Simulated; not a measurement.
# Be2KF8Pb, a composed functional: a self-consistent calculation at fixed positions

Program: an electronic-structure code (development build), plane waves with its own PAW datasets. The cell is a crystal's, with a point defect. It was generated, and needn't be a real material.

## Input

Lengths are in Å, energies in eV and positions fractional. Keys for the starting density, mixing and convergence are left out.

```yaml
crystal:
  lattice:
    - [5.487944, 0.105231, 0.020384]
    - [-2.65284, 4.441, 0.045525]
    - [-2.68806, 1.525846, 6.459039]
  atoms:
    - { symbol: Be, position: [0.395353, 0.603486, 0.218064] }
    - { symbol: Be, position: [0.603209, 0.405905, 0.781351] }
    - { symbol: K, position: [0.212376, 0.788231, 0.618851] }
    - { symbol: F, position: [0.333763, 0.674282, 0.987957] }
    - { symbol: F, position: [0.670718, 0.339659, 0.012152] }
    - { symbol: Pb, position: [0.012524, 0.006611, 0.99981] }
    - { symbol: F, position: [0.274502, 0.723474, 0.294647] }
    - { symbol: F, position: [0.279756, 0.272601, 0.292393] }
    - { symbol: F, position: [0.745878, 0.718094, 0.300229] }
    - { symbol: F, position: [0.710206, 0.275539, 0.705292] }
    - { symbol: F, position: [0.259548, 0.271198, 0.705264] }
    - { symbol: F, position: [0.731999, 0.749055, 0.715304] }
kpoints:
  mp_grid: { grid: [4, 4, 3], shift: [0.0, 0.5, 0.5] }
magnetization:
  spin_polarized: false
scf:
  occupations: { method: fermi_dirac, width: 0.0202 }
  lower_state_search: "off"
hamiltonian:
  pseudopotentials: { kind: paw }
  xc: { exchange: b88, correlation: lyp }
basis:
  ecutwfc: 420
```

## Result

- Free energy: -20161.0130 eV per cell, -1680.0844 eV per atom (its zero depends on the PAW datasets)
- Energy extrapolated to zero smearing: -20161.0087 eV per cell
- Valence electrons: 83
- k-points at the start of the run: 24
- Spin: not polarised

Electrons near each atom are the smooth valence density's integral over a sphere (radii in Å: Be 1.31, K 1.40, F 0.96, Pb 1.40). The spheres may overlap, only waves up to 11 Å⁻¹ are summed, and the values aren't ionic charges.

| Atom | Electrons |
|---|---|
| Be 1 | 7.09 |
| Be 2 | 7.10 |
| K 3 | 7.91 |
| F 4 | 6.79 |
| F 5 | 6.75 |
| Pb 6 | 11.57 |
| F 7 | 6.76 |
| F 8 | 6.75 |
| F 9 | 6.66 |
| F 10 | 6.78 |
| F 11 | 6.71 |
| F 12 | 6.75 |

Long-wave Fourier components of the smooth valence density, as its integral over the cell times exp(-iG·r), in electrons:

| h k l | d, Å | Re | Im |
|---|---|---|---|
| 0 0 1 | 6.449 | 8.99 | 5.28 |
| 1 0 0 | 4.647 | -1.25 | -7.27 |
| 1 -1 -1 | 4.483 | -0.58 | 5.52 |
| 0 1 0 | 4.350 | -1.55 | 6.19 |
| 1 0 -1 | 4.242 | 11.0 | 3.35 |
| 1 -1 0 | 4.144 | 10.9 | -4.22 |
| 0 1 1 | 4.112 | 10.6 | -2.25 |
| 1 0 1 | 3.427 | -4.79 | 4.11 |
| 1 -1 -2 | 3.345 | -4.44 | -5.74 |
| 0 1 -1 | 3.251 | -4.48 | -5.88 |
| 0 0 2 | 3.224 | -10.6 | -4.53 |
| 1 0 -2 | 2.976 | 5.58 | 0.19 |
| 0 1 2 | 2.968 | 3.40 | -1.47 |
| 1 -1 1 | 2.951 | 5.48 | -1.17 |

This state isn't known to be the ground state.
